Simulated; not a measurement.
# O2Sm2Se, r2SCAN: a self-consistent calculation at fixed positions

Program: an electronic-structure code (development build), plane waves with its own PAW datasets. The cell is a known structure type with other elements put in, then strained and with its atoms displaced. It was generated, and needn't be a real material.

## Input

Lengths are in Å, energies in eV and positions fractional. Keys for the starting density, mixing and convergence are left out.

```yaml
crystal:
  lattice:
    - [1.939118, 3.444837, 0.049698]
    - [-1.944614, 3.44801, 0.031199]
    - [0.03193, 0.080615, 6.973263]
  atoms:
    - { symbol: O, position: [0.739164, 0.626333, 0.637085] }
    - { symbol: O, position: [0.376754, 0.292111, 0.349378] }
    - { symbol: Sm, position: [0.684072, 0.648543, 0.266156] }
    - { symbol: Sm, position: [0.29248, 0.362194, 0.737214] }
    - { symbol: Se, position: [0.987905, 0.005852, 0.983937] }
kpoints:
  mp_grid: { grid: [5, 5, 3], shift: [0.0, 0.0, 0.0] }
magnetization:
  spin_polarized: false
scf:
  occupations: { method: gaussian, width: 0.195 }
hamiltonian:
  pseudopotentials: { kind: paw }
  xc: r2scan
basis:
  ecutwfc: 500
```

## Result

- Free energy: -23130.9931 eV per cell, -4626.1986 eV per atom (its zero depends on the PAW datasets)
- Energy extrapolated to zero smearing: -23130.8535 eV per cell
- Valence electrons: 60
- k-points at the start of the run: 38
- Spin: not polarised

Electrons near each atom are the smooth valence density's integral over a sphere (radii in Å: O 0.95, Sm 1.40, Se 1.40). The spheres may overlap, only waves up to 11 Å⁻¹ are summed, and the values aren't ionic charges.

| Atom | Electrons |
|---|---|
| O 1 | 5.71 |
| O 2 | 5.67 |
| Sm 3 | 13.65 |
| Sm 4 | 13.83 |
| Se 5 | 15.28 |

Long-wave Fourier components of the smooth valence density, as its integral over the cell times exp(-iG·r), in electrons:

| h k l | d, Å | Re | Im |
|---|---|---|---|
| 0 0 1 | 6.972 | 5.11 | 1.22 |
| 0 0 2 | 3.486 | -9.95 | 2.64 |
| 1 1 0 | 3.446 | -4.14 | 0.71 |
| 0 1 0 | 3.386 | -4.91 | -1.32 |
| 1 0 0 | 3.381 | 1.49 | 1.90 |
| 1 1 1 | 3.118 | 6.26 | 0.54 |
| 1 0 1 | 3.066 | 24.0 | 4.35 |
| 1 1 -1 | 3.061 | 24.2 | 0.47 |
| 0 1 1 | 3.050 | 22.4 | -0.92 |
| 0 1 -1 | 3.042 | 7.25 | 0.72 |
| 1 0 -1 | 3.019 | 3.49 | -5.17 |
| 1 1 2 | 2.480 | 13.5 | 2.58 |
| 1 0 2 | 2.451 | 18.6 | 0.56 |
| 0 1 2 | 2.433 | 22.6 | 3.68 |

This state isn't known to be the ground state.
